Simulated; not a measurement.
# N2H12Ge2, a composed functional: a self-consistent calculation at fixed positions

Program: an electronic-structure code (development build), plane waves with its own PAW datasets. The cell is a known structure type with other elements put in, at an estimated volume, with no exact symmetry. It was generated, and needn't be a real material.

## Input

Lengths are in Å, energies in eV and positions fractional. Keys for the starting density, mixing and convergence are left out.

```yaml
crystal:
  lattice:
    - [5.77684005, 0.20157268, -0.04415945]
    - [0.18259269, 5.3561872, -0.08320933]
    - [-0.04081159, -0.08489492, 5.57003603]
  atoms:
    - { symbol: "N", position: [0.00106, 0.232392, 0.320145] }
    - { symbol: "N", position: [0.502613, 0.761379, 0.817965] }
    - { symbol: H, position: [0.00927, 0.451814, 0.334377] }
    - { symbol: H, position: [0.499254, 0.541595, 0.849518] }
    - { symbol: H, position: [0.134292, 0.145129, 0.40529] }
    - { symbol: H, position: [0.352711, 0.854234, 0.901194] }
    - { symbol: H, position: [0.852992, 0.151653, 0.391633] }
    - { symbol: H, position: [0.645143, 0.855842, 0.894903] }
    - { symbol: Ge, position: [0.995811, 0.192242, 0.999557] }
    - { symbol: Ge, position: [0.498477, 0.811356, 0.503664] }
    - { symbol: H, position: [0.001002, 0.961765, 0.940508] }
    - { symbol: H, position: [0.491324, 0.039363, 0.434218] }
    - { symbol: H, position: [0.18154, 0.274732, 0.89954] }
    - { symbol: H, position: [0.317019, 0.735954, 0.402818] }
    - { symbol: H, position: [0.816283, 0.257866, 0.903071] }
    - { symbol: H, position: [0.688054, 0.736637, 0.390636] }
kpoints:
  mp_grid: { grid: [3, 4, 3], shift: [0.0, 0.5, 0.0] }
magnetization:
  spin_polarized: false
scf:
  occupations: { method: fermi_dirac }
  lower_state_search: "off"
hamiltonian:
  pseudopotentials: { kind: paw }
  xc: { exchange: { pbe: 0.58, slater: 0.42 }, correlation: lyp }
basis:
  ecutwfc: 420
```

## Result

- Free energy: -9423.7708 eV per cell, -588.9857 eV per atom (its zero depends on the PAW datasets)
- Energy extrapolated to zero smearing: -9423.6948 eV per cell
- Valence electrons: 50
- k-points at the start of the run: 18
- Spin: not polarised

Electrons near each atom are the smooth valence density's integral over a sphere (radii in Å: N 1.02, H 0.66, Ge 1.40). The spheres may overlap, only waves up to 11 Å⁻¹ are summed, and the values aren't ionic charges.

| Atom | Electrons |
|---|---|
| N 1 | 5.46 |
| N 2 | 5.38 |
| H 3 | 0.70 |
| H 4 | 0.67 |
| H 5 | 0.99 |
| H 6 | 0.85 |
| H 7 | 0.85 |
| H 8 | 0.85 |
| Ge 9 | 14.77 |
| Ge 10 | 14.72 |
| H 11 | 0.91 |
| H 12 | 0.88 |
| H 13 | 0.84 |
| H 14 | 0.90 |
| H 15 | 0.98 |
| H 16 | 0.86 |

Long-wave Fourier components of the smooth valence density, as its integral over the cell times exp(-iG·r), in electrons:

| h k l | d, Å | Re | Im |
|---|---|---|---|
| 1 0 0 | 5.766 | 0.06 | 0.19 |
| 0 0 1 | 5.568 | 0.07 | 0.22 |
| 0 1 0 | 5.345 | 11.4 | -0.12 |
| 1 1 0 | 4.061 | 0.24 | -31.2 |
| 1 0 -1 | 4.032 | 19.3 | 8.71 |
| 1 0 1 | 3.979 | 19.1 | -7.63 |
| 0 1 -1 | 3.915 | 6.70 | -17.4 |
| 0 1 1 | 3.799 | -7.29 | -17.3 |
| 1 -1 0 | 3.792 | -0.37 | 30.6 |
| 1 1 -1 | 3.333 | 8.39 | -0.05 |
| 1 1 1 | 3.232 | 8.65 | 0.39 |
| 1 -1 1 | 3.153 | 7.79 | 0.47 |
| 1 -1 -1 | 3.116 | 8.23 | 0.01 |
| 2 0 0 | 2.883 | 25.7 | 0.54 |

This state isn't known to be the ground state.
